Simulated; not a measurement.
# Cl2Bi2, PBE: a self-consistent calculation at fixed positions

Program: an electronic-structure code (development build), plane waves with its own PAW datasets. The cell is a known structure type with other elements put in, then strained and with its atoms displaced. It was generated, and needn't be a real material.

## Input

Lengths are in Å, energies in eV and positions fractional. Keys for the starting density, mixing and convergence are left out.

```yaml
crystal:
  lattice:
    - [4.930696, -0.047269, 0.0095]
    - [-0.047269, 5.023984, -0.102701]
    - [0.009055, -0.0979, 4.800479]
  atoms:
    - { symbol: Cl, position: [0.93999, 0.416797, 0.406441] }
    - { symbol: Cl, position: [0.474932, 0.968432, 0.576529] }
    - { symbol: Bi, position: [0.948296, 0.999433, 0.015364] }
    - { symbol: Bi, position: [0.504868, 0.48818, 0.986158] }
kpoints:
  mp_grid: { grid: [4, 4, 4], shift: [0.5, 0.5, 0.0] }
magnetization:
  spin_polarized: false
scf:
  occupations: { method: fermi_dirac, width: 0.0609 }
  lower_state_search: "off"
hamiltonian:
  pseudopotentials: { kind: paw }
  xc: pbe
basis:
  ecutwfc: 420
```

## Result

- Free energy: -26952.6218 eV per cell, -6738.1554 eV per atom (its zero depends on the PAW datasets)
- Energy extrapolated to zero smearing: -26952.6102 eV per cell
- Valence electrons: 44
- k-points at the start of the run: 32
- Spin: not polarised

Electrons near each atom are the smooth valence density's integral over a sphere (radii in Å: Cl 1.28, Bi 1.40). The spheres may overlap, only waves up to 11 Å⁻¹ are summed, and the values aren't ionic charges.

| Atom | Electrons |
|---|---|
| Cl 1 | 6.15 |
| Cl 2 | 6.13 |
| Bi 3 | 12.60 |
| Bi 4 | 12.58 |

Long-wave Fourier components of the smooth valence density, as its integral over the cell times exp(-iG·r), in electrons:

| h k l | d, Å | Re | Im |
|---|---|---|---|
| 0 1 0 | 5.020 | 0.69 | -2.48 |
| 1 0 0 | 4.930 | -0.94 | 5.14 |
| 0 0 1 | 4.798 | 13.2 | -0.60 |
| 1 -1 0 | 3.551 | 9.06 | 2.74 |
| 0 1 -1 | 3.541 | 0.81 | -1.96 |
| 1 1 0 | 3.485 | 10.8 | -1.56 |
| 1 0 1 | 3.444 | 1.34 | -3.17 |
| 1 0 -1 | 3.433 | -1.39 | 8.08 |
| 0 1 1 | 3.400 | -1.98 | 2.59 |
| 1 -1 1 | 2.898 | 20.8 | 1.28 |
| 1 1 -1 | 2.855 | 19.4 | 6.14 |
| 1 -1 -1 | 2.813 | 19.1 | 0.80 |
| 1 1 1 | 2.785 | 17.6 | 5.36 |
| 0 2 0 | 2.510 | 16.0 | 4.16 |

This state isn't known to be the ground state.
